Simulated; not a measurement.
# CaF6Pd, r2SCAN: a self-consistent calculation at fixed positions

Program: an electronic-structure code (development build), plane waves with its own PAW datasets. The cell is strained, with displaced atoms. It was generated, and needn't be a real material.

## Input

Lengths are in Å, energies in eV and positions fractional. Keys for the starting density, mixing and convergence are left out.

```yaml
crystal:
  lattice:
    - [2.533699, 4.414426, 0.001789]
    - [-2.53972, 4.417903, 0.00146]
    - [-2.537405, 1.475547, 4.790876]
  atoms:
    - { symbol: Ca, position: [0.531265, 0.992588, 0.477131] }
    - { symbol: F, position: [0.284719, 0.852644, 0.788217] }
    - { symbol: F, position: [0.87634, 0.484798, 0.773963] }
    - { symbol: F, position: [0.663376, 0.121738, 0.777179] }
    - { symbol: F, position: [0.726024, 0.21368, 0.184441] }
    - { symbol: F, position: [0.119629, 0.577543, 0.176704] }
    - { symbol: F, position: [0.349611, 0.848015, 0.210322] }
    - { symbol: Pd, position: [0.989555, 0.014264, 0.984799] }
kpoints:
  mp_grid: { grid: [4, 5, 4], shift: [0.0, 0.0, 0.5] }
magnetization:
  spin_polarized: false
scf:
  occupations: { method: gaussian, width: 0.2074 }
  lower_state_search: "off"
hamiltonian:
  pseudopotentials: { kind: paw }
  xc: r2scan
basis:
  ecutwfc: 500
```

## Result

- Free energy: -13666.3781 eV per cell, -1708.2973 eV per atom (its zero depends on the PAW datasets)
- Energy extrapolated to zero smearing: -13666.3781 eV per cell
- Valence electrons: 70
- k-points at the start of the run: 40
- Spin: not polarised

Electrons near each atom are the smooth valence density's integral over a sphere (radii in Å: Ca 1.40, F 0.96, Pd 1.40). The spheres may overlap, only waves up to 11 Å⁻¹ are summed, and the values aren't ionic charges.

| Atom | Electrons |
|---|---|
| Ca 1 | 8.74 |
| F 2 | 6.73 |
| F 3 | 6.81 |
| F 4 | 6.90 |
| F 5 | 6.75 |
| F 6 | 6.90 |
| F 7 | 6.84 |
| Pd 8 | 19.47 |

Long-wave Fourier components of the smooth valence density, as its integral over the cell times exp(-iG·r), in electrons:

| h k l | d, Å | Re | Im |
|---|---|---|---|
| 0 0 1 | 4.790 | 17.7 | 1.41 |
| 1 1 0 | 4.221 | 14.0 | -0.46 |
| 0 1 1 | 4.209 | 8.55 | 1.30 |
| 1 0 0 | 4.205 | 6.63 | 2.74 |
| 1 1 1 | 3.764 | 26.8 | -1.91 |
| 0 1 0 | 3.753 | 21.0 | 1.08 |
| 1 0 -1 | 3.750 | 26.2 | -3.34 |
| 1 1 -1 | 2.786 | 13.4 | 1.80 |
| 0 1 2 | 2.784 | 13.2 | 3.78 |
| 1 0 1 | 2.783 | 10.5 | 1.17 |
| 1 2 1 | 2.548 | 2.48 | 2.13 |
| 2 1 0 | 2.545 | 0.49 | 0.12 |
| 1 -1 -1 | 2.537 | 1.22 | -1.99 |
| 1 1 2 | 2.410 | 4.22 | 1.38 |

This state isn't known to be the ground state.
